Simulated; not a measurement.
# AlC, r2SCAN: a self-consistent calculation at fixed positions

Program: an electronic-structure code (development build), plane waves with its own PAW datasets. The cell is a known structure type with other elements put in, then strained and with its atoms displaced. It was generated, and needn't be a real material.

## Input

Lengths are in Å, energies in eV and positions fractional. Keys for the starting density, mixing and convergence are left out.

```yaml
crystal:
  lattice:
    - [-0.033808, 2.405786, 2.504043]
    - [2.398241, 0.0437, 2.426535]
    - [2.419054, 2.349091, 0.022887]
  atoms:
    - { symbol: Al, position: [0.000567, 0.001627, 0.990685] }
    - { symbol: C, position: [0.256836, 0.245112, 0.252533] }
kpoints:
  mp_grid: { grid: [6, 7, 6], shift: [0.0, 0.5, 0.5] }
magnetization:
  spin_polarized: false
scf:
  occupations: { method: fermi_dirac, width: 0.0906 }
  lower_state_search: "off"
hamiltonian:
  pseudopotentials: { kind: paw }
  xc: r2scan
basis:
  ecutwfc: 500
```

## Result

- Free energy: -790.7831 eV per cell, -395.3915 eV per atom (its zero depends on the PAW datasets)
- Energy extrapolated to zero smearing: -790.7627 eV per cell
- Valence electrons: 7
- k-points at the start of the run: 126
- Spin: not polarised

Electrons near each atom are the smooth valence density's integral over a sphere (radii in Å: Al 1.40, C 1.06). The spheres may overlap, only waves up to 11 Å⁻¹ are summed, and the values aren't ionic charges.

| Atom | Electrons |
|---|---|
| Al 1 | 2.45 |
| C 2 | 3.69 |

Long-wave Fourier components of the smooth valence density, as its integral over the cell times exp(-iG·r), in electrons:

| h k l | d, Å | Re | Im |
|---|---|---|---|
| 1 0 0 | 2.848 | 0.24 | -2.31 |
| 1 1 1 | 2.796 | 0.37 | 2.28 |
| 0 0 1 | 2.759 | 0.23 | -2.19 |
| 0 1 0 | 2.729 | 0.32 | -2.18 |
| 1 1 0 | 2.452 | -1.66 | 0.02 |
| 0 1 1 | 2.425 | -1.65 | 0.00 |
| 1 0 1 | 2.354 | -1.59 | 0.10 |
| 1 0 -1 | 1.744 | 0.55 | 0.00 |
| 2 1 1 | 1.734 | 0.60 | -0.05 |
| 1 2 1 | 1.705 | 0.56 | -0.01 |
| 1 -1 0 | 1.693 | 0.54 | -0.04 |
| 1 1 2 | 1.685 | 0.54 | -0.05 |
| 0 1 -1 | 1.664 | 0.48 | 0.04 |
| 2 1 0 | 1.499 | -0.12 | 0.33 |

This state isn't known to be the ground state.
